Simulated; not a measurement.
# BaPd, a composed functional: a self-consistent calculation at fixed positions

Program: an electronic-structure code (development build), plane waves with its own PAW datasets. The cell is a known structure type with other elements put in, then strained and with its atoms displaced. It was generated, and needn't be a real material.

## Input

Lengths are in Å, energies in eV and positions fractional. Keys for the starting density, mixing and convergence are left out.

```yaml
crystal:
  lattice:
    - [3.83262, 0.013612, -0.029714]
    - [0.013612, 3.873028, -0.011179]
    - [-0.029714, -0.011179, 3.843801]
  atoms:
    - { symbol: Ba, position: [0.98487, 0.027954, 0.990515] }
    - { symbol: Pd, position: [0.563863, 0.552949, 0.472933], spin: 1.0 }
kpoints:
  mp_grid: { grid: [3, 3, 3], shift: [0, 0, 0] }
magnetization:
  spin_polarized: true
scf:
  occupations: { method: gaussian, width: 0.1068 }
hamiltonian:
  pseudopotentials: { kind: paw }
  xc:
    exchange: pbe
    correlation: pbe
    exx: [{ coeff: 0.24, omega: 0.811 }, { coeff: 0.108 }]
basis:
  ecutwfc: 420
```

## Result

The hybrid ran on the mesh above. Its free energy and density were then corrected to a 5×5×5 mesh, by adding the change that a PBE run showed between the two meshes.

- Free energy: -12929.4822 eV per cell, -6464.7411 eV per atom (its zero depends on the PAW datasets)
- Valence electrons: 28
- k-points at the start of the run: 14
- Spin: collinear, with every site's spin moment under 0.01 μB

Electrons near each atom are the smooth valence density's integral over a sphere (radii in Å: Ba 1.40, Pd 1.40). The spheres may overlap, only waves up to 11 Å⁻¹ are summed, and the values aren't ionic charges.

| Atom | Electrons |
|---|---|
| Ba 1 | 7.40 |
| Pd 2 | 17.26 |

Long-wave Fourier components of the smooth valence density, as the integral over the cell of the density times exp(-iG·r), in electrons:

| h k l | d, Å | Re | Im |
|---|---|---|---|
| 0 1 0 | 3.873 | -8.22 | 3.67 |
| 0 0 1 | 3.843 | -8.70 | -2.05 |
| 1 0 0 | 3.832 | -7.80 | 5.87 |
| 0 1 -1 | 2.736 | 12.2 | -5.88 |
| 1 0 -1 | 2.735 | 11.9 | -5.77 |
| 1 1 0 | 2.734 | 10.8 | -7.49 |
| 0 1 1 | 2.720 | 13.4 | -2.07 |
| 1 -1 0 | 2.715 | 13.4 | 0.00 |
| 1 0 1 | 2.693 | 13.1 | -2.04 |
| 1 1 -1 | 2.244 | -3.71 | 6.58 |
| 1 -1 -1 | 2.225 | -6.76 | 2.37 |
| 1 1 1 | 2.212 | -5.62 | 4.52 |
| 1 -1 1 | 2.210 | -6.98 | -0.35 |
| 0 2 0 | 1.937 | 6.25 | -4.62 |

This state isn't known to be the ground state.
